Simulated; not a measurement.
# Te4La2, PBE: a self-consistent calculation at fixed positions

Program: an electronic-structure code (development build), plane waves with its own PAW datasets. The cell matches entry 9008337 of the Crystallography Open Database, at 1.049 times its volume per atom.

## Input

Lengths are in Å, energies in eV and positions fractional. Keys for the starting density, mixing and convergence are left out.

```yaml
crystal:
  lattice:
    - [4.629237, 0.0, 0.0]
    - [0.0, 4.629237, 0.0]
    - [0.0, 0.0, 9.323503]
  atoms:
    - { symbol: Te, position: [0.0, 0.0, 0.0] }
    - { symbol: Te, position: [0.5, 0.5, 0.0] }
    - { symbol: Te, position: [0.5, 0.0, 0.638] }
    - { symbol: Te, position: [0.0, 0.5, 0.362] }
    - { symbol: La, position: [0.5, 0.0, 0.275] }
    - { symbol: La, position: [0.0, 0.5, 0.725] }
kpoints:
  mp_grid: { grid: [4, 4, 2], shift: [0.5, 0.5, 0.5] }
magnetization:
  spin_polarized: false
scf:
  occupations: { method: fermi_dirac }
  lower_state_search: "off"
hamiltonian:
  pseudopotentials: { kind: paw }
  xc: pbe
basis:
  ecutwfc: 420
```

## Result

- Free energy: -40428.3506 eV per cell, -6738.0584 eV per atom (its zero depends on the PAW datasets)
- Energy extrapolated to zero smearing: -40428.3133 eV per cell
- Valence electrons: 86
- k-points at the start of the run: 3
- Spin: not polarised

Electrons near each atom are the smooth valence density's integral over a sphere (radii in Å: Te 1.40, La 1.40). The spheres may overlap, only waves up to 11 Å⁻¹ are summed, and the values aren't ionic charges.

| Atom | Electrons |
|---|---|
| Te 1 | 14.05 |
| Te 2 | 14.05 |
| Te 3 | 14.17 |
| Te 4 | 14.17 |
| La 5 | 8.12 |
| La 6 | 8.12 |

Long-wave Fourier components of the smooth valence density, as its integral over the cell times exp(-iG·r), in electrons:

| h k l | d, Å | Re | Im |
|---|---|---|---|
| 0 0 1 | 9.323 | 7.50 | 0.00 |
| 0 0 2 | 4.662 | 7.98 | 0.00 |
| 0 1 1 | 4.146 | 0.00 | 6.11 |
| 0 1 -1 | 4.146 | 0.00 | -6.11 |
| 1 0 1 | 4.146 | 0.00 | -6.11 |
| 1 0 -1 | 4.146 | 0.00 | 6.11 |
| 0 1 2 | 3.285 | 0.00 | -17.3 |
| 0 1 -2 | 3.285 | 0.00 | 17.3 |
| 1 0 2 | 3.285 | 0.00 | 17.3 |
| 1 0 -2 | 3.285 | 0.00 | -17.3 |
| 1 1 0 | 3.273 | -9.20 | 0.00 |
| 1 -1 0 | 3.273 | -9.20 | 0.00 |
| 0 0 3 | 3.108 | 39.5 | 0.00 |
| 1 1 1 | 3.088 | 33.0 | 0.00 |

This state isn't known to be the ground state.
